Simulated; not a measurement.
# InHg, PBE0: a self-consistent calculation at fixed positions

Program: an electronic-structure code (development build), plane waves with its own PAW datasets. The cell is strained, with displaced atoms. It was generated, and needn't be a real material.

## Input

Lengths are in Å, energies in eV and positions fractional. Keys for the starting density, mixing and convergence are left out.

```yaml
crystal:
  lattice:
    - [1.812486, 3.101181, 0.064776]
    - [-1.799396, 3.093623, -0.002991]
    - [0.077843, -2.021662, 4.23549]
  atoms:
    - { symbol: In, position: [0.488549, 0.50527, 0.513862] }
    - { symbol: Hg, position: [0.929323, 0.06923, 0.020688] }
kpoints:
  mp_grid: { grid: [4, 4, 3], shift: [0, 0, 0] }
magnetization:
  spin_polarized: false
scf:
  occupations: { method: fermi_dirac }
hamiltonian:
  pseudopotentials: { kind: paw }
  xc: pbe0
basis:
  ecutwfc: 420
```

## Result

The hybrid ran on the mesh above. Its free energy and density were then corrected to a 6×6×4 mesh, by adding the change that a PBE run showed between the two meshes.

- Free energy: -19414.6637 eV per cell, -9707.3318 eV per atom (its zero depends on the PAW datasets)
- Valence electrons: 33
- k-points at the start of the run: 26
- Spin: not polarised

Electrons near each atom are the smooth valence density's integral over a sphere (radii in Å: In 1.40, Hg 1.40). The spheres may overlap, only waves up to 11 Å⁻¹ are summed, and the values aren't ionic charges.

| Atom | Electrons |
|---|---|
| In 1 | 11.42 |
| Hg 2 | 18.64 |

Long-wave Fourier components of the smooth valence density, as its integral over the cell times exp(-iG·r), in electrons:

| h k l | d, Å | Re | Im |
|---|---|---|---|
| 0 0 1 | 4.253 | 5.90 | -1.19 |
| 1 0 0 | 3.065 | 3.83 | 4.93 |
| 0 1 0 | 3.009 | 3.81 | -5.04 |
| 1 1 -1 | 2.996 | 4.92 | 0.79 |
| 0 1 -1 | 2.824 | 18.4 | -3.17 |
| 1 1 0 | 2.808 | 18.9 | 0.38 |
| 1 0 -1 | 2.759 | 16.6 | 7.40 |
| 1 0 1 | 2.281 | 14.6 | 2.80 |
| 0 1 1 | 2.203 | 12.9 | -5.43 |
| 1 1 -2 | 2.200 | 13.8 | 3.51 |
| 0 0 2 | 2.127 | 13.3 | -3.07 |
| 0 1 -2 | 1.996 | 2.90 | -1.99 |
| 1 1 1 | 1.989 | 2.89 | -0.70 |
| 1 0 -2 | 1.936 | 1.20 | 3.64 |

This state isn't known to be the ground state.
